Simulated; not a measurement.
# TbRh, r2SCAN +U with spin-orbit coupling: a self-consistent calculation at fixed positions

Program: an electronic-structure code (development build), plane waves with its own PAW datasets. The cell matches entry 2310184 of the Crystallography Open Database, at 1.014 times its volume per atom.

## Input

Lengths are in Å, energies in eV and positions fractional. Keys for the starting density, mixing and convergence are left out.

```yaml
crystal:
  lattice:
    - [3.432548, 0.0, 0.0]
    - [0.0, 3.432548, 0.0]
    - [0.0, 0.0, 3.432548]
  atoms:
    - { symbol: Tb, position: [0.5, 0.5, 0.5] }
    - { symbol: Rh, position: [0.0, 0.0, 0.0] }
kpoints:
  mp_grid: { grid: [5, 5, 5], shift: [0.0, 0.0, 0.0] }
magnetization:
  noncollinear: true
  spin_orbit: true
scf:
  occupations: { method: fermi_dirac }
hamiltonian:
  pseudopotentials: { kind: paw_fr }
  xc: r2scan
  hubbard:
    projectors: all-electron-ortho-atomic
    sites: [{ species: Tb, l: f, u: 4.77, j: 0.53 }]
basis:
  ecutwfc: 500
```

## Result

- Free energy: -16342.4704 eV per cell, -8171.2352 eV per atom (its zero depends on the PAW datasets)
- Energy extrapolated to zero smearing: -16342.4662 eV per cell
- Valence electrons: 36
- k-points at the start of the run: 63 (the crystal's symmetry wasn't imposed)
- Spin: spinor wavefunctions, with every site's spin moment under 0.01 μB

Electrons near each atom are the smooth valence density's integral over a sphere (radii in Å: Tb 1.40, Rh 1.40). The spheres may overlap, only waves up to 11 Å⁻¹ are summed, and the values aren't ionic charges.

| Atom | Electrons |
|---|---|
| Tb 1 | 16.81 |
| Rh 2 | 16.27 |

Eigenvalues of the Hubbard occupation matrices (spin and orbital together):

- Tb 1 4f: 0.01 0.01 0.01 0.01 0.01 0.01 1.00 1.00 1.00 1.00 1.00 1.00 1.00 1.00

Long-wave Fourier components of the smooth valence density, as its integral over the cell times exp(-iG·r), in electrons:

| h k l | d, Å | Re | Im |
|---|---|---|---|
| 0 0 1 | 3.433 | -0.71 | 0.00 |
| 0 1 0 | 3.433 | -0.71 | 0.00 |
| 1 0 0 | 3.433 | -0.71 | 0.00 |
| 0 1 1 | 2.427 | 18.1 | 0.00 |
| 0 1 -1 | 2.427 | 18.1 | 0.00 |
| 1 0 1 | 2.427 | 18.1 | 0.00 |
| 1 0 -1 | 2.427 | 18.1 | 0.00 |
| 1 1 0 | 2.427 | 18.1 | 0.00 |
| 1 -1 0 | 2.427 | 18.1 | 0.00 |
| 1 1 1 | 1.982 | -1.02 | 0.00 |
| 1 1 -1 | 1.982 | -1.02 | 0.00 |
| 1 -1 1 | 1.982 | -1.02 | 0.00 |
| 1 -1 -1 | 1.982 | -1.02 | 0.00 |
| 0 0 2 | 1.716 | 11.0 | 0.00 |

A later search on this cell and these settings reached a state 2447 meV per atom lower, so the state above isn't the ground state. An open f shell has many self-consistent states, and a run often ends in a higher one.
